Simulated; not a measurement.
# As2Li6, PBE: a self-consistent calculation at fixed positions

Program: an electronic-structure code (development build), plane waves with its own PAW datasets. The cell is disordered. It was generated, and needn't be a real material.

## Input

Lengths are in Å, energies in eV and positions fractional. Keys for the starting density, mixing and convergence are left out.

```yaml
crystal:
  lattice:
    - [6.370009, -1.283887, -0.232002]
    - [-0.71749, 5.451556, -0.873179]
    - [-0.346273, 0.211862, 4.274206]
  atoms:
    - { symbol: As, position: [0.131289, 0.544771, 0.740287] }
    - { symbol: As, position: [0.548894, 0.678682, 0.864463] }
    - { symbol: Li, position: [0.296246, 0.168446, 0.71208] }
    - { symbol: Li, position: [0.323644, 0.451779, 0.264075] }
    - { symbol: Li, position: [0.84385, 0.770328, 0.524662] }
    - { symbol: Li, position: [0.853796, 0.327964, 0.221348] }
    - { symbol: Li, position: [0.517673, 0.959057, 0.363313] }
    - { symbol: Li, position: [0.103067, 0.918837, 0.12679] }
kpoints:
  mp_grid: { grid: [3, 4, 4], shift: [0.5, 0.5, 0.0] }
magnetization:
  spin_polarized: false
scf:
  occupations: { method: fermi_dirac }
  lower_state_search: "off"
hamiltonian:
  pseudopotentials: { kind: paw }
  xc: pbe
basis:
  ecutwfc: 420
```

## Result

- Free energy: -10942.2886 eV per cell, -1367.7861 eV per atom (its zero depends on the PAW datasets)
- Energy extrapolated to zero smearing: -10942.2487 eV per cell
- Valence electrons: 48
- k-points at the start of the run: 24
- Spin: not polarised

Electrons near each atom are the smooth valence density's integral over a sphere (radii in Å: As 1.40, Li 1.40). The spheres may overlap, only waves up to 11 Å⁻¹ are summed, and the values aren't ionic charges.

| Atom | Electrons |
|---|---|
| As 1 | 14.05 |
| As 2 | 14.03 |
| Li 3 | 2.68 |
| Li 4 | 2.88 |
| Li 5 | 2.69 |
| Li 6 | 2.50 |
| Li 7 | 2.65 |
| Li 8 | 2.66 |

Long-wave Fourier components of the smooth valence density, as its integral over the cell times exp(-iG·r), in electrons:

| h k l | d, Å | Re | Im |
|---|---|---|---|
| 1 0 0 | 6.090 | -3.16 | -7.72 |
| 0 1 0 | 5.230 | -15.7 | 14.5 |
| 1 -1 0 | 4.835 | -0.28 | 13.9 |
| 0 0 1 | 4.215 | 4.84 | 16.0 |
| 1 0 -1 | 3.767 | -12.2 | 1.75 |
| 0 1 -1 | 3.542 | 7.50 | 18.1 |
| 1 1 0 | 3.445 | -5.82 | -0.64 |
| 1 0 1 | 3.227 | 0.35 | 0.28 |
| 1 -1 1 | 3.183 | -4.22 | 3.38 |
| 1 -1 -1 | 3.171 | 13.1 | 4.86 |
| 2 -1 0 | 3.117 | -10.8 | -0.49 |
| 0 1 1 | 3.072 | -12.4 | -7.53 |
| 2 0 0 | 3.045 | 6.11 | -12.5 |
| 1 1 -1 | 2.954 | 7.00 | -2.26 |

This state isn't known to be the ground state.
